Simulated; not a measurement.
# Au3Cd3Ce3, PBE: a self-consistent calculation at fixed positions

Program: an electronic-structure code (development build), plane waves with its own PAW datasets. The cell is strained, with displaced atoms. It was generated, and needn't be a real material.

## Input

Lengths are in Å, energies in eV and positions fractional. Keys for the starting density, mixing and convergence are left out.

```yaml
crystal:
  lattice:
    - [7.625538, -0.000226, 0.001183]
    - [-3.812965, 6.597973, -0.001262]
    - [0.00062, -0.000406, 3.994958]
  atoms:
    - { symbol: Au, position: [0.015466, 0.017776, 0.981451] }
    - { symbol: Cd, position: [0.747925, 0.012282, 0.450991] }
    - { symbol: Cd, position: [0.251937, 0.260467, 0.469151] }
    - { symbol: Cd, position: [0.984705, 0.739334, 0.526035] }
    - { symbol: Au, position: [0.321427, 0.648712, 0.49045] }
    - { symbol: Au, position: [0.640526, 0.322536, 0.490509] }
    - { symbol: Ce, position: [0.419807, 0.010114, 0.015001], spin: 1.0 }
    - { symbol: Ce, position: [0.579412, 0.602422, 0.026936], spin: -1.0 }
    - { symbol: Ce, position: [0.012155, 0.426486, 0.006227], spin: -1.0 }
kpoints:
  mp_grid: { grid: [3, 3, 5], shift: [0.0, 0.0, 0.0] }
magnetization:
  spin_polarized: true
scf:
  occupations: { method: fermi_dirac }
hamiltonian:
  pseudopotentials: { kind: paw }
  xc: pbe
basis:
  ecutwfc: 420
```

## Result

- Free energy: -83942.3636 eV per cell, -9326.9293 eV per atom (its zero depends on the PAW datasets)
- Energy extrapolated to zero smearing: -83942.0585 eV per cell
- Valence electrons: 153
- k-points at the start of the run: 23
- Spin: collinear
- Total spin moment of the cell: about -0.6 μB

Electrons near each atom are the smooth valence density's integral over a sphere (radii in Å: Au 1.40, Cd 1.40, Ce 1.40). The spheres may overlap, only waves up to 11 Å⁻¹ are summed, and the values aren't ionic charges. The spin moments are the program's own, from other spheres that don't overlap.

| Atom | Electrons | Spin moment, μB |
|---|---|---|
| Au 1 | 17.98 | 0.00 |
| Cd 2 | 18.91 | 0.00 |
| Cd 3 | 19.00 | 0.00 |
| Cd 4 | 18.88 | 0.00 |
| Au 5 | 18.07 | 0.00 |
| Au 6 | 18.01 | 0.00 |
| Ce 7 | 9.39 | 0.57 |
| Ce 8 | 9.39 | -0.57 |
| Ce 9 | 9.39 | -0.57 |

Long-wave Fourier components of the smooth valence density, as its integral over the cell times exp(-iG·r), in electrons:

| h k l | d, Å | Re | Im |
|---|---|---|---|
| 1 -1 0 | 6.603 | 12.3 | 1.86 |
| 1 0 0 | 6.602 | 9.17 | -2.87 |
| 0 1 0 | 6.598 | 8.38 | -4.05 |
| 0 0 1 | 3.995 | -40.3 | -7.37 |
| 2 -1 0 | 3.813 | 20.4 | -17.9 |
| 1 -2 0 | 3.810 | 15.5 | 17.5 |
| 1 1 0 | 3.810 | 14.9 | 23.9 |
| 1 -1 1 | 3.419 | 13.8 | 0.55 |
| 1 0 1 | 3.418 | 10.3 | 4.84 |
| 1 0 -1 | 3.418 | 7.04 | -6.95 |
| 0 1 -1 | 3.418 | 15.5 | 2.87 |
| 1 -1 -1 | 3.417 | 0.02 | 1.40 |
| 0 1 1 | 3.417 | 5.50 | -0.41 |
| 2 -2 0 | 3.301 | -7.14 | -0.75 |

This state isn't known to be the ground state. An open f shell has many self-consistent states, and a run often ends in a higher one.
